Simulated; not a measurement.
# Sn6Ta10, r2SCAN: a self-consistent calculation at fixed positions

Program: an electronic-structure code (development build), plane waves with its own PAW datasets. The cell is a known structure type with other elements put in, at an estimated volume. It was generated, and needn't be a real material.

## Input

Lengths are in Å, energies in eV and positions fractional. Keys for the starting density, mixing and convergence are left out.

```yaml
crystal:
  lattice:
    - [4.102797, 7.106252, 0.0]
    - [-4.102797, 7.106252, 0.0]
    - [0.0, 0.0, 5.640612]
  atoms:
    - { symbol: Sn, position: [0.61, 0.39, 0.25] }
    - { symbol: Sn, position: [0.61, 0.0, 0.75] }
    - { symbol: Sn, position: [0.0, 0.61, 0.25] }
    - { symbol: Sn, position: [0.39, 0.61, 0.75] }
    - { symbol: Sn, position: [0.39, 0.0, 0.25] }
    - { symbol: Sn, position: [0.0, 0.39, 0.75] }
    - { symbol: Ta, position: [0.3333, 0.3334, 0.0] }
    - { symbol: Ta, position: [0.6666, 0.6667, 0.5] }
    - { symbol: Ta, position: [0.6667, 0.6666, 0.0] }
    - { symbol: Ta, position: [0.3334, 0.3333, 0.5] }
    - { symbol: Ta, position: [0.23, 0.77, 0.25] }
    - { symbol: Ta, position: [0.23, 0.0, 0.75] }
    - { symbol: Ta, position: [0.0, 0.23, 0.25] }
    - { symbol: Ta, position: [0.77, 0.23, 0.75] }
    - { symbol: Ta, position: [0.77, 0.0, 0.25] }
    - { symbol: Ta, position: [0.0, 0.77, 0.75] }
kpoints:
  mp_grid: { grid: [3, 3, 3], shift: [0.0, 0.0, 0.0] }
magnetization:
  spin_polarized: false
scf:
  occupations: { method: fermi_dirac }
  lower_state_search: "off"
hamiltonian:
  pseudopotentials: { kind: paw }
  xc: r2scan
basis:
  ecutwfc: 500
```

## Result

- Free energy: -135672.2074 eV per cell, -8479.5130 eV per atom (its zero depends on the PAW datasets)
- Energy extrapolated to zero smearing: -135672.0368 eV per cell
- Valence electrons: 214
- k-points at the start of the run: 10
- Spin: not polarised

Electrons near each atom are the smooth valence density's integral over a sphere (radii in Å: Sn 1.40, Ta 1.40). The spheres may overlap, only waves up to 11 Å⁻¹ are summed, and the values aren't ionic charges.

| Atom | Electrons |
|---|---|
| Sn 1 | 12.58 |
| Sn 2 | 12.58 |
| Sn 3 | 12.58 |
| Sn 4 | 12.58 |
| Sn 5 | 12.58 |
| Sn 6 | 12.58 |
| Ta 7 | 11.19 |
| Ta 8 | 11.19 |
| Ta 9 | 11.19 |
| Ta 10 | 11.19 |
| Ta 11 | 10.90 |
| Ta 12 | 10.91 |
| Ta 13 | 10.91 |
| Ta 14 | 10.90 |
| Ta 15 | 10.91 |
| Ta 16 | 10.91 |

Long-wave Fourier components of the smooth valence density, as its integral over the cell times exp(-iG·r), in electrons:

| h k l | d, Å | Re | Im |
|---|---|---|---|
| 0 1 0 | 7.106 | -7.75 | 0.00 |
| 1 0 0 | 7.106 | -7.75 | 0.00 |
| 1 1 0 | 7.106 | -7.75 | 0.00 |
| 1 -1 0 | 4.103 | -4.60 | 0.00 |
| 1 2 0 | 4.103 | -4.60 | 0.00 |
| 2 1 0 | 4.103 | -4.60 | 0.00 |
| 0 2 0 | 3.553 | -4.56 | 0.00 |
| 2 0 0 | 3.553 | -4.56 | 0.00 |
| 2 2 0 | 3.553 | -4.58 | 0.00 |
| 1 -1 1 | 3.318 | -14.9 | 0.00 |
| 1 -1 -1 | 3.318 | 14.9 | 0.00 |
| 1 2 1 | 3.318 | -14.9 | 0.00 |
| 1 2 -1 | 3.318 | 14.9 | 0.00 |
| 2 1 1 | 3.318 | 14.9 | 0.00 |

This state isn't known to be the ground state.
